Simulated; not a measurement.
# K6Re2Se4, r2SCAN: a self-consistent calculation at fixed positions

Program: an electronic-structure code (development build), plane waves with its own PAW datasets. The cell is a known structure type with other elements put in, then strained and with its atoms displaced. It was generated, and needn't be a real material.

## Input

Lengths are in Å, energies in eV and positions fractional. Keys for the starting density, mixing and convergence are left out.

```yaml
crystal:
  lattice:
    - [4.458079, 2.495373, 6.014485]
    - [-4.466193, 2.530307, 6.005585]
    - [0.026197, -5.223024, 6.094142]
  atoms:
    - { symbol: K, position: [0.960695, 0.5614, 0.247861] }
    - { symbol: K, position: [0.265283, 0.941609, 0.527297] }
    - { symbol: K, position: [0.529717, 0.233602, 0.971569] }
    - { symbol: K, position: [0.05156, 0.453469, 0.744554] }
    - { symbol: K, position: [0.754224, 0.02903, 0.447947] }
    - { symbol: K, position: [0.467429, 0.730657, 0.050279] }
    - { symbol: Re, position: [0.017121, 0.998821, 3.7e-05] }
    - { symbol: Re, position: [0.492853, 0.509604, 0.495672] }
    - { symbol: Se, position: [0.138663, 0.137684, 0.120818] }
    - { symbol: Se, position: [0.364247, 0.362604, 0.384125] }
    - { symbol: Se, position: [0.851747, 0.862893, 0.867629] }
    - { symbol: Se, position: [0.622472, 0.638285, 0.654032] }
kpoints:
  mp_grid: { grid: [3, 3, 3], shift: [0.0, 0.5, 0.5] }
magnetization:
  spin_polarized: false
scf:
  occupations: { method: fermi_dirac }
  lower_state_search: "off"
hamiltonian:
  pseudopotentials: { kind: paw }
  xc: r2scan
basis:
  ecutwfc: 500
```

## Result

- Free energy: -52931.2724 eV per cell, -4410.9394 eV per atom (its zero depends on the PAW datasets)
- Energy extrapolated to zero smearing: -52931.1244 eV per cell
- Valence electrons: 148
- k-points at the start of the run: 14
- Spin: not polarised

Electrons near each atom are the smooth valence density's integral over a sphere (radii in Å: K 1.40, Re 1.40, Se 1.40). The spheres may overlap, only waves up to 11 Å⁻¹ are summed, and the values aren't ionic charges.

| Atom | Electrons |
|---|---|
| K 1 | 7.84 |
| K 2 | 7.84 |
| K 3 | 7.84 |
| K 4 | 7.86 |
| K 5 | 7.84 |
| K 6 | 7.87 |
| Re 7 | 13.41 |
| Re 8 | 13.42 |
| Se 9 | 15.22 |
| Se 10 | 15.19 |
| Se 11 | 15.03 |
| Se 12 | 15.07 |

Long-wave Fourier components of the smooth valence density, as its integral over the cell times exp(-iG·r), in electrons:

| h k l | d, Å | Re | Im |
|---|---|---|---|
| 0 0 1 | 7.169 | 1.16 | 0.63 |
| 0 1 0 | 7.098 | 0.20 | 3.09 |
| 1 0 0 | 7.066 | -2.98 | -2.94 |
| 1 1 1 | 6.037 | -0.23 | -5.05 |
| 1 0 1 | 5.928 | 12.8 | 0.43 |
| 0 1 1 | 5.895 | 13.0 | -2.33 |
| 1 1 0 | 5.819 | 8.68 | -0.03 |
| 0 1 -1 | 4.480 | 56.6 | 0.74 |
| 1 -1 0 | 4.462 | 58.4 | 2.72 |
| 1 0 -1 | 4.450 | 56.6 | 2.89 |
| 1 1 2 | 3.945 | -22.3 | 0.73 |
| 1 2 1 | 3.889 | -23.6 | 0.88 |
| 2 1 1 | 3.888 | -20.4 | -2.13 |
| 1 -1 1 | 3.802 | -0.56 | -0.88 |

This state isn't known to be the ground state.
